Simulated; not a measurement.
# SnCs2I6, PBE0: a self-consistent calculation at fixed positions

Program: an electronic-structure code (development build), plane waves with its own PAW datasets. The cell is strained, with displaced atoms. It was generated, and needn't be a real material.

## Input

Lengths are in Å, energies in eV and positions fractional. Keys for the starting density, mixing and convergence are left out.

```yaml
crystal:
  lattice:
    - [-0.014297, 5.865949, 5.880438]
    - [5.855085, -0.005292, 5.871433]
    - [5.841173, 5.843031, 0.008621]
  atoms:
    - { symbol: Sn, position: [0.041991, 0.021746, 0.991901] }
    - { symbol: Cs, position: [0.253752, 0.198008, 0.292256] }
    - { symbol: Cs, position: [0.779495, 0.766868, 0.735864] }
    - { symbol: I, position: [0.805054, 0.257235, 0.231817] }
    - { symbol: I, position: [0.278132, 0.722653, 0.202251] }
    - { symbol: I, position: [0.189394, 0.84078, 0.745362] }
    - { symbol: I, position: [0.764236, 0.255234, 0.764225] }
    - { symbol: I, position: [0.231867, 0.253588, 0.766528] }
    - { symbol: I, position: [0.767933, 0.787833, 0.244365] }
kpoints:
  mp_grid: { grid: [2, 2, 2], shift: [0, 0, 0] }
magnetization:
  spin_polarized: false
scf:
  occupations: { method: fermi_dirac }
hamiltonian:
  pseudopotentials: { kind: paw }
  xc: pbe0
basis:
  ecutwfc: 420
```

## Result

The hybrid ran on the mesh above. Its free energy and density were then corrected to a 3×3×3 mesh, by adding the change that a PBE run showed between the two meshes.

- Free energy: -62484.3297 eV per cell, -6942.7033 eV per atom (its zero depends on the PAW datasets)
- Valence electrons: 134
- k-points at the start of the run: 8
- Spin: not polarised

Electrons near each atom are the smooth valence density's integral over a sphere (radii in Å: Sn 1.40, Cs 1.40, I 1.40). The spheres may overlap, only waves up to 11 Å⁻¹ are summed, and the values aren't ionic charges.

| Atom | Electrons |
|---|---|
| Sn 1 | 12.37 |
| Cs 2 | 6.69 |
| Cs 3 | 6.68 |
| I 4 | 15.12 |
| I 5 | 15.15 |
| I 6 | 15.24 |
| I 7 | 15.13 |
| I 8 | 15.23 |
| I 9 | 15.12 |

Long-wave Fourier components of the smooth valence density, as its integral over the cell times exp(-iG·r), in electrons:

| h k l | d, Å | Re | Im |
|---|---|---|---|
| 1 0 0 | 6.786 | 25.8 | -2.68 |
| 0 1 0 | 6.772 | 22.7 | -4.35 |
| 1 1 1 | 6.764 | 20.2 | -3.80 |
| 0 0 1 | 6.751 | 18.9 | 1.46 |
| 1 1 0 | 5.872 | 27.1 | -11.1 |
| 1 0 1 | 5.857 | 26.6 | 2.23 |
| 0 1 1 | 5.855 | 28.0 | 5.27 |
| 2 1 1 | 4.153 | -8.81 | -5.95 |
| 1 -1 0 | 4.151 | 0.28 | -1.51 |
| 1 0 -1 | 4.146 | -5.45 | -8.66 |
| 1 2 1 | 4.146 | -3.40 | 17.8 |
| 0 1 -1 | 4.141 | -8.70 | -5.92 |
| 1 1 2 | 4.131 | -4.00 | -9.16 |
| 2 1 0 | 3.543 | 6.94 | -7.26 |

This state isn't known to be the ground state.
